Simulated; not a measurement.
# B3N6NaSr4, PBE: a self-consistent calculation at fixed positions

Program: an electronic-structure code (development build), plane waves with its own PAW datasets. The cell is strained, with displaced atoms. It was generated, and needn't be a real material.

## Input

Lengths are in Å, energies in eV and positions fractional. Keys for the starting density, mixing and convergence are left out.

```yaml
crystal:
  lattice:
    - [-3.876708, 3.889003, 3.894402]
    - [3.874867, -3.881607, 3.885165]
    - [3.886913, 3.891812, -3.887006]
  atoms:
    - { symbol: B, position: [0.005282, 0.518007, 0.516003] }
    - { symbol: B, position: [0.488424, 0.007184, 0.491597] }
    - { symbol: B, position: [0.507273, 0.49334, 0.010149] }
    - { symbol: "N", position: [0.98941, 0.3034, 0.322575] }
    - { symbol: "N", position: [0.332389, 0.006253, 0.339774] }
    - { symbol: "N", position: [0.980589, 0.669986, 0.670268] }
    - { symbol: "N", position: [0.680728, 0.994086, 0.682662] }
    - { symbol: "N", position: [0.334515, 0.308661, 0.996505] }
    - { symbol: "N", position: [0.666715, 0.66677, 0.007612] }
    - { symbol: Na, position: [0.011024, 0.011687, 0.991145] }
    - { symbol: Sr, position: [0.517964, 0.488032, 0.521085] }
    - { symbol: Sr, position: [0.50782, 0.992899, 0.992945] }
    - { symbol: Sr, position: [0.005663, 0.990084, 0.494373] }
    - { symbol: Sr, position: [0.009422, 0.513298, 0.017686] }
kpoints:
  mp_grid: { grid: [3, 4, 3], shift: [0.0, 0.0, 0.0] }
magnetization:
  spin_polarized: false
scf:
  occupations: { method: fermi_dirac }
  lower_state_search: "off"
hamiltonian:
  pseudopotentials: { kind: paw }
  xc: pbe
basis:
  ecutwfc: 420
```

## Result

- Free energy: -18447.4970 eV per cell, -1317.6784 eV per atom (its zero depends on the PAW datasets)
- Energy extrapolated to zero smearing: -18447.4970 eV per cell
- Valence electrons: 88
- k-points at the start of the run: 19
- Spin: not polarised

Electrons near each atom are the smooth valence density's integral over a sphere (radii in Å: B 1.15, N 1.02, Na 1.40, Sr 1.40). The spheres may overlap, only waves up to 11 Å⁻¹ are summed, and the values aren't ionic charges.

| Atom | Electrons |
|---|---|
| B 1 | 4.04 |
| B 2 | 4.43 |
| B 3 | 4.54 |
| N 4 | 4.82 |
| N 5 | 5.27 |
| N 6 | 5.13 |
| N 7 | 4.81 |
| N 8 | 5.05 |
| N 9 | 5.10 |
| Na 10 | 8.43 |
| Sr 11 | 8.03 |
| Sr 12 | 8.03 |
| Sr 13 | 8.02 |
| Sr 14 | 7.99 |

Long-wave Fourier components of the smooth valence density, as its integral over the cell times exp(-iG·r), in electrons:

| h k l | d, Å | Re | Im |
|---|---|---|---|
| 1 0 0 | 5.507 | 6.08 | 0.95 |
| 0 0 1 | 5.502 | 6.42 | 0.74 |
| 0 1 -1 | 5.496 | 6.50 | -0.12 |
| 1 0 -1 | 5.496 | 6.04 | 0.58 |
| 0 1 0 | 5.493 | 7.40 | -0.38 |
| 1 -1 0 | 5.488 | 7.51 | -2.78 |
| 1 -1 1 | 3.890 | 0.59 | 3.52 |
| 1 1 -1 | 3.890 | 0.63 | -0.35 |
| 1 -1 -1 | 3.881 | 0.04 | 0.87 |
| 1 0 1 | 3.180 | -6.11 | -1.41 |
| 1 1 0 | 3.178 | -5.65 | -0.92 |
| 0 1 -2 | 3.176 | -6.12 | -5.64 |
| 2 0 -1 | 3.176 | -4.47 | -1.93 |
| 1 1 -2 | 3.175 | -5.62 | -1.75 |

This state isn't known to be the ground state.
